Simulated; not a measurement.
# SnSc2N2H4, PBE: a self-consistent calculation at fixed positions

Program: an electronic-structure code (development build), plane waves with its own PAW datasets. The cell is a known structure type with other elements put in, then strained and with its atoms displaced. It was generated, and needn't be a real material.

## Input

Lengths are in Å, energies in eV and positions fractional. Keys for the starting density, mixing and convergence are left out.

```yaml
crystal:
  lattice:
    - [-0.001033, 3.483555, 0.00783]
    - [5.756424, -1.743477, -0.009159]
    - [1.474444, -0.012129, -5.208795]
  atoms:
    - { symbol: Sn, position: [0.000648, 3.4e-05, 0.001974] }
    - { symbol: Sc, position: [0.873898, 0.762714, 0.758912] }
    - { symbol: Sc, position: [0.112426, 0.239809, 0.248706] }
    - { symbol: "N", position: [0.607048, 0.209431, 0.771919] }
    - { symbol: "N", position: [0.394092, 0.785648, 0.229264] }
    - { symbol: H, position: [0.607474, 0.221893, 0.573421] }
    - { symbol: H, position: [0.38613, 0.778378, 0.435829] }
    - { symbol: H, position: [0.716243, 0.403727, 0.77932] }
    - { symbol: H, position: [0.290765, 0.591321, 0.223965] }
kpoints:
  mp_grid: { grid: [5, 3, 4], shift: [0.5, 0.5, 0.5] }
magnetization:
  spin_polarized: false
scf:
  occupations: { method: gaussian, width: 0.01 }
  lower_state_search: "off"
hamiltonian:
  pseudopotentials: { kind: paw }
  xc: pbe
basis:
  ecutwfc: 420
```

## Result

- Free energy: -11116.3325 eV per cell, -1235.1481 eV per atom (its zero depends on the PAW datasets)
- Energy extrapolated to zero smearing: -11116.3322 eV per cell
- Valence electrons: 50
- k-points at the start of the run: 30
- Spin: not polarised

Electrons near each atom are the smooth valence density's integral over a sphere (radii in Å: Sn 1.40, Sc 1.40, N 1.02, H 0.66). The spheres may overlap, only waves up to 11 Å⁻¹ are summed, and the values aren't ionic charges.

| Atom | Electrons |
|---|---|
| Sn 1 | 13.22 |
| Sc 2 | 10.02 |
| Sc 3 | 9.98 |
| N 4 | 5.10 |
| N 5 | 5.04 |
| H 6 | 0.91 |
| H 7 | 0.83 |
| H 8 | 0.82 |
| H 9 | 0.83 |

Long-wave Fourier components of the smooth valence density, as its integral over the cell times exp(-iG·r), in electrons:

| h k l | d, Å | Re | Im |
|---|---|---|---|
| 0 1 0 | 5.537 | 14.0 | 0.01 |
| 0 0 1 | 5.207 | 12.0 | -0.12 |
| 0 1 1 | 4.448 | 3.61 | 0.46 |
| 0 1 -1 | 3.362 | 14.4 | 0.14 |
| 1 0 0 | 3.324 | 12.1 | 0.40 |
| 1 -1 0 | 3.322 | 11.9 | 0.57 |
| 1 -1 -1 | 2.917 | -5.42 | -0.41 |
| 1 0 1 | 2.906 | -5.45 | -0.22 |
| 0 2 1 | 2.779 | 7.75 | -0.01 |
| 0 2 0 | 2.768 | -10.3 | 0.02 |
| 1 0 -1 | 2.708 | 21.1 | 0.66 |
| 1 -1 1 | 2.697 | 20.9 | -0.04 |
| 0 1 2 | 2.652 | 6.18 | -0.04 |
| 0 0 2 | 2.604 | -10.2 | 0.37 |

This state isn't known to be the ground state.
